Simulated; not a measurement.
# TbO2Rb, r2SCAN: a self-consistent calculation at fixed positions

Program: an electronic-structure code (development build), plane waves with its own PAW datasets. The cell is a known structure type with other elements put in, then strained and with its atoms displaced. It was generated, and needn't be a real material.

## Input

Lengths are in Å, energies in eV and positions fractional. Keys for the starting density, mixing and convergence are left out.

```yaml
crystal:
  lattice:
    - [3.50794, -0.003079, 0.041532]
    - [-1.756637, 3.085569, -0.014615]
    - [0.0794, -2.042741, 6.674019]
  atoms:
    - { symbol: Tb, position: [0.520652, 0.013218, 0.511988] }
    - { symbol: O, position: [0.191184, 0.438632, 0.666979] }
    - { symbol: O, position: [0.804404, 0.586668, 0.342328] }
    - { symbol: Rb, position: [0.035222, 0.037965, 0.990903] }
kpoints:
  mp_grid: { grid: [6, 6, 3], shift: [0.0, 0.0, 0.5] }
magnetization:
  spin_polarized: false
scf:
  occupations: { method: fermi_dirac }
  lower_state_search: standard
hamiltonian:
  pseudopotentials: { kind: paw }
  xc: r2scan
basis:
  ecutwfc: 500
```

## Result

- Free energy: -14372.3387 eV per cell, -3593.0847 eV per atom (its zero depends on the PAW datasets)
- Energy extrapolated to zero smearing: -14372.3383 eV per cell
- Valence electrons: 40
- k-points at the start of the run: 56
- Spin: not polarised

Electrons near each atom are the smooth valence density's integral over a sphere (radii in Å: Tb 1.40, O 0.95, Rb 1.40). The spheres may overlap, only waves up to 11 Å⁻¹ are summed, and the values aren't ionic charges.

| Atom | Electrons |
|---|---|
| Tb 1 | 16.94 |
| O 2 | 5.72 |
| O 3 | 5.67 |
| Rb 4 | 7.50 |

Long-wave Fourier components of the smooth valence density, as its integral over the cell times exp(-iG·r), in electrons:

| h k l | d, Å | Re | Im |
|---|---|---|---|
| 0 0 1 | 6.677 | -15.5 | 1.83 |
| 0 0 2 | 3.338 | 12.5 | -1.09 |
| 0 1 -1 | 3.046 | -6.82 | -1.19 |
| 1 0 0 | 3.022 | -4.14 | 0.60 |
| 1 -1 0 | 3.008 | -6.37 | 0.71 |
| 0 1 0 | 2.951 | 7.21 | -1.27 |
| 1 -1 1 | 2.934 | 7.12 | -1.61 |
| 1 0 -1 | 2.897 | 6.25 | -2.08 |
| 1 0 1 | 2.629 | 18.8 | -2.75 |
| 0 1 -2 | 2.621 | 20.3 | -0.62 |
| 1 -1 -1 | 2.584 | 20.1 | 0.98 |
| 1 -1 2 | 2.449 | -0.08 | 2.52 |
| 0 1 1 | 2.449 | -0.10 | 0.27 |
| 1 0 -2 | 2.399 | -1.68 | -0.78 |

This state isn't known to be the ground state.
